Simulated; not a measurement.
# B2Au, a composed functional: a self-consistent calculation at fixed positions

Program: an electronic-structure code (development build), plane waves with its own PAW datasets. The cell matches entry 1510576 of the Crystallography Open Database, at 1.023 times its volume per atom.

## Input

Lengths are in Å, energies in eV and positions fractional. Keys for the starting density, mixing and convergence are left out.

```yaml
crystal:
  lattice:
    - [3.163564, 0.0, 0.0]
    - [-1.581782, 2.739727, 0.0]
    - [0.0, 0.0, 3.546416]
  atoms:
    - { symbol: B, position: [0.3333, 0.6667, 0.5] }
    - { symbol: B, position: [0.6666, 0.3333, 0.5] }
    - { symbol: Au, position: [0.0, 0.0, 0.0] }
kpoints:
  mp_grid: { grid: [7, 7, 5], shift: [0.0, 0.0, 0.5] }
magnetization:
  spin_polarized: false
scf:
  occupations: { method: fermi_dirac }
  lower_state_search: "off"
hamiltonian:
  pseudopotentials: { kind: paw }
  xc: { exchange: pbe, correlation: lyp }
basis:
  ecutwfc: 420
```

## Result

- Free energy: -13443.4974 eV per cell, -4481.1658 eV per atom (its zero depends on the PAW datasets)
- Energy extrapolated to zero smearing: -13443.4766 eV per cell
- Valence electrons: 25
- k-points at the start of the run: 48
- Spin: not polarised

Electrons near each atom are the smooth valence density's integral over a sphere (radii in Å: B 1.15, Au 1.40). The spheres may overlap, only waves up to 11 Å⁻¹ are summed, and the values aren't ionic charges.

| Atom | Electrons |
|---|---|
| B 1 | 3.06 |
| B 2 | 3.06 |
| Au 3 | 17.96 |

Long-wave Fourier components of the smooth valence density, as its integral over the cell times exp(-iG·r), in electrons:

| h k l | d, Å | Re | Im |
|---|---|---|---|
| 0 0 1 | 3.546 | 9.74 | 0.00 |
| 0 1 0 | 2.740 | 9.57 | 0.00 |
| 1 0 0 | 2.740 | 9.57 | 0.00 |
| 1 -1 0 | 2.740 | 9.57 | 0.00 |
| 0 1 1 | 2.168 | 8.76 | 0.00 |
| 0 1 -1 | 2.168 | 8.76 | 0.00 |
| 1 0 1 | 2.168 | 8.76 | 0.00 |
| 1 0 -1 | 2.168 | 8.76 | 0.00 |
| 1 -1 1 | 2.168 | 8.76 | 0.00 |
| 1 -1 -1 | 2.168 | 8.76 | 0.00 |
| 0 0 2 | 1.773 | 6.50 | 0.00 |
| 1 1 0 | 1.582 | 4.40 | 0.00 |
| 1 -2 0 | 1.582 | 4.40 | 0.00 |
| 2 -1 0 | 1.582 | 4.40 | 0.00 |

This state isn't known to be the ground state.
